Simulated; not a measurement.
# Hg2Se6La2Cs2, PBE: a self-consistent calculation at fixed positions

Program: an electronic-structure code (development build), plane waves with its own PAW datasets. The cell is a crystal's, with a point defect. It was generated, and needn't be a real material.

## Input

Lengths are in Å, energies in eV and positions fractional. Keys for the starting density, mixing and convergence are left out.

```yaml
crystal:
  lattice:
    - [4.371226, 0.017323, -0.013629]
    - [2.154653, -7.813865, 0.053371]
    - [0.035326, 0.087288, -11.318801]
  atoms:
    - { symbol: Hg, position: [0.444227, 0.081713, 0.748625] }
    - { symbol: Hg, position: [0.546797, 0.930642, 0.245943] }
    - { symbol: Se, position: [0.97092, 0.99522, 0.99063] }
    - { symbol: La, position: [0.99495, 0.000634, 0.483877] }
    - { symbol: Cs, position: [0.712633, 0.522327, 0.76097] }
    - { symbol: Cs, position: [0.247035, 0.492677, 0.267694] }
    - { symbol: Se, position: [0.309749, 0.252775, 0.944084] }
    - { symbol: Se, position: [0.65533, 0.754009, 0.429261] }
    - { symbol: La, position: [0.635373, 0.750228, 0.056326] }
    - { symbol: Se, position: [0.41357, 0.251781, 0.559222] }
    - { symbol: Se, position: [0.069985, 0.871853, 0.741112] }
    - { symbol: Se, position: [0.988499, 0.126404, 0.249249] }
kpoints:
  mp_grid: { grid: [4, 3, 2], shift: [0.0, 0.0, 0.0] }
magnetization:
  spin_polarized: false
scf:
  occupations: { method: fermi_dirac }
  lower_state_search: "off"
hamiltonian:
  pseudopotentials: { kind: paw }
  xc: pbe
basis:
  ecutwfc: 420
```

## Result

- Free energy: -84289.7234 eV per cell, -7024.1436 eV per atom (its zero depends on the PAW datasets)
- Energy extrapolated to zero smearing: -84289.6004 eV per cell
- Valence electrons: 176
- k-points at the start of the run: 14
- Spin: not polarised

Electrons near each atom are the smooth valence density's integral over a sphere (radii in Å: Hg 1.40, Se 1.40, La 1.40, Cs 1.40). The spheres may overlap, only waves up to 11 Å⁻¹ are summed, and the values aren't ionic charges.

| Atom | Electrons |
|---|---|
| Hg 1 | 18.66 |
| Hg 2 | 18.93 |
| Se 3 | 14.85 |
| La 4 | 8.24 |
| Cs 5 | 6.70 |
| Cs 6 | 6.70 |
| Se 7 | 14.89 |
| Se 8 | 15.13 |
| La 9 | 8.36 |
| Se 10 | 15.08 |
| Se 11 | 14.97 |
| Se 12 | 15.06 |

Long-wave Fourier components of the smooth valence density, as its integral over the cell times exp(-iG·r), in electrons:

| h k l | d, Å | Re | Im |
|---|---|---|---|
| 0 0 1 | 11.318 | 0.14 | 0.83 |
| 0 1 0 | 7.822 | 63.3 | -6.10 |
| 0 1 -1 | 6.481 | -7.82 | -4.04 |
| 0 1 1 | 6.389 | 19.5 | -6.47 |
| 0 0 2 | 5.659 | -17.0 | 8.13 |
| 0 1 -2 | 4.619 | -11.5 | -4.60 |
| 0 1 2 | 4.552 | -22.2 | -6.84 |
| 1 0 0 | 4.218 | -14.0 | -6.38 |
| 1 1 0 | 4.201 | -23.9 | 4.53 |
| 1 0 1 | 3.966 | 33.4 | -10.1 |
| 1 1 1 | 3.941 | -12.1 | 1.38 |
| 1 0 -1 | 3.940 | -4.94 | -3.92 |
| 1 1 -1 | 3.936 | 24.6 | -4.61 |
| 0 2 0 | 3.911 | -0.12 | 0.30 |

This state isn't known to be the ground state.
